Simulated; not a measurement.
# Pt5Y, PBE: a self-consistent calculation at fixed positions

Program: an electronic-structure code (development build), plane waves with its own PAW datasets. The cell is a known structure type with other elements put in, then strained and with its atoms displaced. It was generated, and needn't be a real material.

## Input

Lengths are in Å, energies in eV and positions fractional. Keys for the starting density, mixing and convergence are left out.

```yaml
crystal:
  lattice:
    - [2.39168, 4.488113, 0.04643]
    - [-2.577214, 4.595231, -0.078407]
    - [0.104073, -0.015391, 4.45553]
  atoms:
    - { symbol: Pt, position: [0.510974, 0.488753, 0.504984] }
    - { symbol: Pt, position: [0.509044, 0.995962, 0.531457] }
    - { symbol: Pt, position: [0.00751, 0.472866, 0.52373] }
    - { symbol: "Y", position: [0.00719, 0.004391, 0.981999] }
    - { symbol: Pt, position: [0.308825, 0.35917, 0.960148] }
    - { symbol: Pt, position: [0.650719, 0.669032, 0.014773] }
kpoints:
  mp_grid: { grid: [4, 4, 4], shift: [0.0, 0.0, 0.0] }
magnetization:
  spin_polarized: false
scf:
  occupations: { method: fermi_dirac }
  lower_state_search: "off"
hamiltonian:
  pseudopotentials: { kind: paw }
  xc: pbe
basis:
  ecutwfc: 420
```

## Result

- Free energy: -66465.7695 eV per cell, -11077.6282 eV per atom (its zero depends on the PAW datasets)
- Energy extrapolated to zero smearing: -66465.7058 eV per cell
- Valence electrons: 101
- k-points at the start of the run: 36
- Spin: not polarised

Electrons near each atom are the smooth valence density's integral over a sphere (radii in Å: Pt 1.40, Y 1.40). The spheres may overlap, only waves up to 11 Å⁻¹ are summed, and the values aren't ionic charges.

| Atom | Electrons |
|---|---|
| Pt 1 | 17.37 |
| Pt 2 | 17.45 |
| Pt 3 | 17.58 |
| Y 4 | 8.90 |
| Pt 5 | 17.43 |
| Pt 6 | 17.27 |

Long-wave Fourier components of the smooth valence density, as its integral over the cell times exp(-iG·r), in electrons:

| h k l | d, Å | Re | Im |
|---|---|---|---|
| 1 1 0 | 4.539 | -19.7 | -2.35 |
| 0 0 1 | 4.452 | -6.68 | 8.37 |
| 0 1 0 | 4.432 | -22.2 | -1.82 |
| 1 0 0 | 4.279 | -19.7 | -0.92 |
| 0 1 -1 | 3.215 | 0.90 | 4.13 |
| 1 1 -1 | 3.187 | 9.49 | 3.80 |
| 1 1 1 | 3.169 | 2.95 | -3.95 |
| 1 0 1 | 3.147 | 9.50 | -2.87 |
| 0 1 1 | 3.071 | 7.39 | 3.14 |
| 1 0 -1 | 3.026 | 2.48 | -1.49 |
| 1 2 0 | 2.632 | 13.1 | 0.72 |
| 2 1 0 | 2.537 | 12.8 | 1.64 |
| 1 -1 0 | 2.481 | 12.2 | 5.09 |
| 1 2 -1 | 2.297 | 27.2 | -3.79 |

This state isn't known to be the ground state.
